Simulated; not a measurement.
# CdK4P2, a composed functional: a self-consistent calculation at fixed positions

Program: an electronic-structure code (development build), plane waves with its own PAW datasets. The cell is a known structure type with other elements put in, at an estimated volume, with no exact symmetry. It was generated, and needn't be a real material.

## Input

Lengths are in Å, energies in eV and positions fractional. Keys for the starting density, mixing and convergence are left out.

```yaml
crystal:
  lattice:
    - [3.01129098, 5.60034305, -0.08927268]
    - [-3.24686447, 5.73635081, -0.00765759]
    - [-3.29756127, 1.86884431, 10.59799773]
  atoms:
    - { symbol: Cd, position: [0.021895, 0.036688, 0.014316] }
    - { symbol: K, position: [0.378299, 0.220319, 0.178827] }
    - { symbol: K, position: [0.624555, 0.796469, 0.831558] }
    - { symbol: P, position: [0.101064, 0.772519, 0.259118] }
    - { symbol: P, position: [0.891923, 0.233241, 0.721989] }
    - { symbol: K, position: [0.20133, 0.592336, 0.641825] }
    - { symbol: K, position: [0.790599, 0.393735, 0.399975] }
kpoints:
  mp_grid: { grid: [4, 4, 2], shift: [0.0, 0.0, 0.0] }
magnetization:
  spin_polarized: false
scf:
  occupations: { method: fermi_dirac }
  lower_state_search: "off"
hamiltonian:
  pseudopotentials: { kind: paw }
  xc: { exchange: r2scan, correlation: pbe }
basis:
  ecutwfc: 500
```

## Result

- Free energy: -15957.1550 eV per cell, -2279.5936 eV per atom (its zero depends on the PAW datasets)
- Energy extrapolated to zero smearing: -15957.1493 eV per cell
- Valence electrons: 66
- k-points at the start of the run: 20
- Spin: not polarised

Electrons near each atom are the smooth valence density's integral over a sphere (radii in Å: Cd 1.40, K 1.40, P 1.39). The spheres may overlap, only waves up to 11 Å⁻¹ are summed, and the values aren't ionic charges.

| Atom | Electrons |
|---|---|
| Cd 1 | 18.56 |
| K 2 | 7.79 |
| K 3 | 7.79 |
| P 4 | 4.11 |
| P 5 | 4.05 |
| K 6 | 7.79 |
| K 7 | 7.79 |

Long-wave Fourier components of the smooth valence density, as its integral over the cell times exp(-iG·r), in electrons:

| h k l | d, Å | Re | Im |
|---|---|---|---|
| 0 0 1 | 10.569 | 13.7 | -0.43 |
| 1 1 0 | 5.593 | 14.9 | -5.26 |
| 0 1 1 | 5.505 | 16.5 | -4.51 |
| 1 1 1 | 5.304 | 8.99 | -6.64 |
| 0 0 2 | 5.285 | 1.60 | -3.74 |
| 1 0 0 | 5.275 | 17.2 | -2.03 |
| 0 1 0 | 5.237 | 9.70 | -4.61 |
| 1 0 -1 | 5.141 | 13.2 | -2.76 |
| 1 1 -1 | 4.648 | 4.17 | -2.79 |
| 0 1 2 | 4.592 | 7.52 | -6.89 |
| 1 0 1 | 4.388 | 4.88 | -4.14 |
| 1 1 2 | 4.188 | 31.9 | -12.7 |
| 1 0 -2 | 4.165 | 34.6 | 5.41 |
| 0 1 -1 | 4.158 | 34.1 | 0.17 |

This state isn't known to be the ground state.
